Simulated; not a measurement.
# Ba4B2, PBE: a self-consistent calculation at fixed positions

Program: an electronic-structure code (development build), plane waves with its own PAW datasets. The cell is disordered. It was generated, and needn't be a real material.

## Input

Lengths are in Å, energies in eV and positions fractional. Keys for the starting density, mixing and convergence are left out.

```yaml
crystal:
  lattice:
    - [5.358265, -1.772069, -2.836865]
    - [-0.653869, 6.966087, -0.54705]
    - [1.170902, 1.476288, 4.094387]
  atoms:
    - { symbol: Ba, position: [0.549701, 0.741058, 0.980817] }
    - { symbol: Ba, position: [0.962815, 0.40896, 0.197535] }
    - { symbol: Ba, position: [0.378515, 0.188566, 0.167517] }
    - { symbol: Ba, position: [0.023092, 0.853666, 0.647409] }
    - { symbol: B, position: [0.727512, 0.472553, 0.57913] }
    - { symbol: B, position: [0.414604, 0.507266, 0.511673] }
kpoints:
  mp_grid: { grid: [3, 3, 4], shift: [0.5, 0.0, 0.0] }
magnetization:
  spin_polarized: false
scf:
  occupations: { method: fermi_dirac }
  lower_state_search: "off"
hamiltonian:
  pseudopotentials: { kind: paw }
  xc: pbe
basis:
  ecutwfc: 420
```

## Result

- Free energy: -24105.6691 eV per cell, -4017.6115 eV per atom (its zero depends on the PAW datasets)
- Energy extrapolated to zero smearing: -24105.5663 eV per cell
- Valence electrons: 46
- k-points at the start of the run: 19
- Spin: not polarised

Electrons near each atom are the smooth valence density's integral over a sphere (radii in Å: Ba 1.40, B 1.15). The spheres may overlap, only waves up to 11 Å⁻¹ are summed, and the values aren't ionic charges.

| Atom | Electrons |
|---|---|
| Ba 1 | 7.51 |
| Ba 2 | 7.53 |
| Ba 3 | 7.47 |
| Ba 4 | 7.51 |
| B 5 | 2.51 |
| B 6 | 2.49 |

Long-wave Fourier components of the smooth valence density, as its integral over the cell times exp(-iG·r), in electrons:

| h k l | d, Å | Re | Im |
|---|---|---|---|
| 0 1 0 | 6.564 | -4.77 | 2.17 |
| 1 0 0 | 5.829 | -0.40 | -0.86 |
| 1 -1 0 | 5.116 | 3.67 | -4.56 |
| 0 0 1 | 4.276 | 2.74 | -3.93 |
| 1 -1 -1 | 3.952 | -3.16 | 1.07 |
| 1 0 -1 | 3.885 | -3.54 | -1.67 |
| 0 1 1 | 3.865 | -8.89 | 3.29 |
| 1 1 0 | 3.861 | -3.36 | -3.87 |
| 0 1 -1 | 3.354 | 9.41 | -3.30 |
| 0 2 0 | 3.282 | -3.12 | 4.63 |
| 1 -2 0 | 3.272 | 7.55 | -7.82 |
| 1 0 1 | 3.131 | -6.21 | 1.16 |
| 1 -2 -1 | 3.039 | 7.74 | 4.92 |
| 2 -1 0 | 2.987 | -6.54 | -5.27 |

This state isn't known to be the ground state.
